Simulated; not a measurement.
# Al2O2Cl2Tl3Mg3, r2SCAN: a self-consistent calculation at fixed positions

Program: an electronic-structure code (development build), plane waves with its own PAW datasets. The cell is a stack of two films. It was generated, and needn't be a real material.

## Input

Lengths are in Å, energies in eV and positions fractional. Keys for the starting density, mixing and convergence are left out.

```yaml
crystal:
  lattice:
    - [3.684132, 0.001536, -0.000656]
    - [-0.001539, -3.690994, -0.001615]
    - [-0.003498, 0.008606, 19.679692]
  atoms:
    - { symbol: Al, position: [0.16668, 0.001736, 0.101429] }
    - { symbol: Al, position: [0.639413, 0.46473, 0.04606] }
    - { symbol: O, position: [0.614534, 0.928606, 0.052292] }
    - { symbol: O, position: [0.178272, 0.482976, 0.099007] }
    - { symbol: Cl, position: [0.696137, 0.980047, 0.182459] }
    - { symbol: Cl, position: [0.129301, 0.547849, 0.361605] }
    - { symbol: Tl, position: [0.871333, 0.991271, 0.542951] }
    - { symbol: Tl, position: [0.887544, 0.965898, 0.746889] }
    - { symbol: Tl, position: [0.872248, 0.905756, 0.932359] }
    - { symbol: Mg, position: [0.429805, 0.432798, 0.459091] }
    - { symbol: Mg, position: [0.39771, 0.380698, 0.639995] }
    - { symbol: Mg, position: [0.374564, 0.492433, 0.827448] }
kpoints:
  mp_grid: { grid: [5, 5, 1], shift: [0.0, 0.0, 0.5] }
magnetization:
  spin_polarized: false
scf:
  occupations: { method: fermi_dirac }
  lower_state_search: "off"
hamiltonian:
  pseudopotentials: { kind: paw }
  xc: r2scan
basis:
  ecutwfc: 500
```

## Result

- Free energy: -44546.0282 eV per cell, -3712.1690 eV per atom (its zero depends on the PAW datasets)
- Energy extrapolated to zero smearing: -44545.9622 eV per cell
- Valence electrons: 101
- k-points at the start of the run: 13
- Spin: not polarised

Electrons near each atom are the smooth valence density's integral over a sphere (radii in Å: Al 1.40, O 0.95, Cl 1.28, Tl 1.40, Mg 1.40). The spheres may overlap, only waves up to 11 Å⁻¹ are summed, and the values aren't ionic charges.

| Atom | Electrons |
|---|---|
| Al 1 | 3.14 |
| Al 2 | 3.04 |
| O 3 | 5.92 |
| O 4 | 5.86 |
| Cl 5 | 6.28 |
| Cl 6 | 6.21 |
| Tl 7 | 11.36 |
| Tl 8 | 11.35 |
| Tl 9 | 11.32 |
| Mg 10 | 8.91 |
| Mg 11 | 8.72 |
| Mg 12 | 8.78 |

Long-wave Fourier components of the smooth valence density, as its integral over the cell times exp(-iG·r), in electrons:

| h k l | d, Å | Re | Im |
|---|---|---|---|
| 0 0 1 | 19.680 | 1.75 | 15.7 |
| 0 0 2 | 9.840 | 11.2 | -5.57 |
| 0 0 3 | 6.560 | -9.58 | -9.99 |
| 0 0 4 | 4.920 | -2.51 | -2.79 |
| 0 0 5 | 3.936 | -2.62 | 4.94 |
| 0 1 0 | 3.691 | 2.93 | 1.51 |
| 1 0 0 | 3.684 | -0.50 | 4.04 |
| 0 1 -1 | 3.628 | 7.80 | 6.29 |
| 0 1 1 | 3.627 | 10.9 | 15.1 |
| 1 0 -1 | 3.622 | 5.49 | 5.04 |
| 1 0 1 | 3.621 | 0.59 | 7.81 |
| 0 1 -2 | 3.457 | 8.48 | 9.98 |
| 0 1 2 | 3.455 | -4.32 | -8.13 |
| 1 0 -2 | 3.451 | -5.51 | 0.48 |

This state isn't known to be the ground state.
